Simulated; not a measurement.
# Pb4O2F2Cl2, PBE: a self-consistent calculation at fixed positions

Program: an electronic-structure code (development build), plane waves with its own PAW datasets. The cell matches entry 9012905 of the Crystallography Open Database, at 0.999 times its volume per atom.

## Input

Lengths are in Å, energies in eV and positions fractional. Keys for the starting density, mixing and convergence are left out.

```yaml
crystal:
  lattice:
    - [-5.72699, 0.0, 0.0]
    - [0.0, -5.72699, 0.0]
    - [0.0, 2.863495, 6.277567]
  atoms:
    - { symbol: Pb, position: [0.7806, 0.89638, 0.29276] }
    - { symbol: Pb, position: [0.2194, 0.39638, 0.29276] }
    - { symbol: Pb, position: [0.7806, 0.60362, 0.70724] }
    - { symbol: Pb, position: [0.2194, 0.10362, 0.70724] }
    - { symbol: O, position: [0.0, 0.25, 0.5] }
    - { symbol: O, position: [0.0, 0.75, 0.5] }
    - { symbol: F, position: [0.5, 0.25, 0.5] }
    - { symbol: F, position: [0.5, 0.75, 0.5] }
    - { symbol: Cl, position: [0.7803, 0.25, 0.0] }
    - { symbol: Cl, position: [0.2197, 0.75, 0.0] }
kpoints:
  mp_grid: { grid: [3, 4, 3], shift: [0.0, 0.0, 0.0] }
magnetization:
  spin_polarized: false
scf:
  occupations: { method: fermi_dirac }
  lower_state_search: "off"
hamiltonian:
  pseudopotentials: { kind: paw }
  xc: pbe
basis:
  ecutwfc: 420
```

## Result

- Free energy: -52541.3314 eV per cell, -5254.1331 eV per atom (its zero depends on the PAW datasets)
- Energy extrapolated to zero smearing: -52541.3314 eV per cell
- Valence electrons: 96
- k-points at the start of the run: 14
- Spin: not polarised

Electrons near each atom are the smooth valence density's integral over a sphere (radii in Å: Pb 1.40, O 0.95, F 0.96, Cl 1.28). The spheres may overlap, only waves up to 11 Å⁻¹ are summed, and the values aren't ionic charges.

| Atom | Electrons |
|---|---|
| Pb 1 | 11.87 |
| Pb 2 | 11.87 |
| Pb 3 | 11.87 |
| Pb 4 | 11.87 |
| O 5 | 5.65 |
| O 6 | 5.65 |
| F 7 | 6.68 |
| F 8 | 6.68 |
| Cl 9 | 6.18 |
| Cl 10 | 6.18 |

Long-wave Fourier components of the smooth valence density, as its integral over the cell times exp(-iG·r), in electrons:

| h k l | d, Å | Re | Im |
|---|---|---|---|
| 0 0 1 | 6.278 | -24.9 | 0.00 |
| 1 0 0 | 5.727 | 8.89 | 0.00 |
| 1 0 1 | 4.231 | 1.82 | 0.00 |
| 1 0 -1 | 4.231 | 1.82 | 0.00 |
| 1 1 0 | 3.854 | -12.8 | 0.00 |
| 1 1 -1 | 3.854 | -12.8 | 0.00 |
| 1 -1 0 | 3.854 | 12.8 | 0.00 |
| 1 -1 1 | 3.854 | 12.8 | 0.00 |
| 0 0 2 | 3.139 | 1.19 | 0.00 |
| 1 1 1 | 2.910 | 32.9 | 0.00 |
| 1 1 -2 | 2.910 | 32.9 | 0.00 |
| 1 -1 2 | 2.910 | -32.9 | 0.00 |
| 1 -1 -1 | 2.910 | -32.9 | 0.00 |
| 0 2 -1 | 2.864 | -15.6 | 0.00 |

This state isn't known to be the ground state.
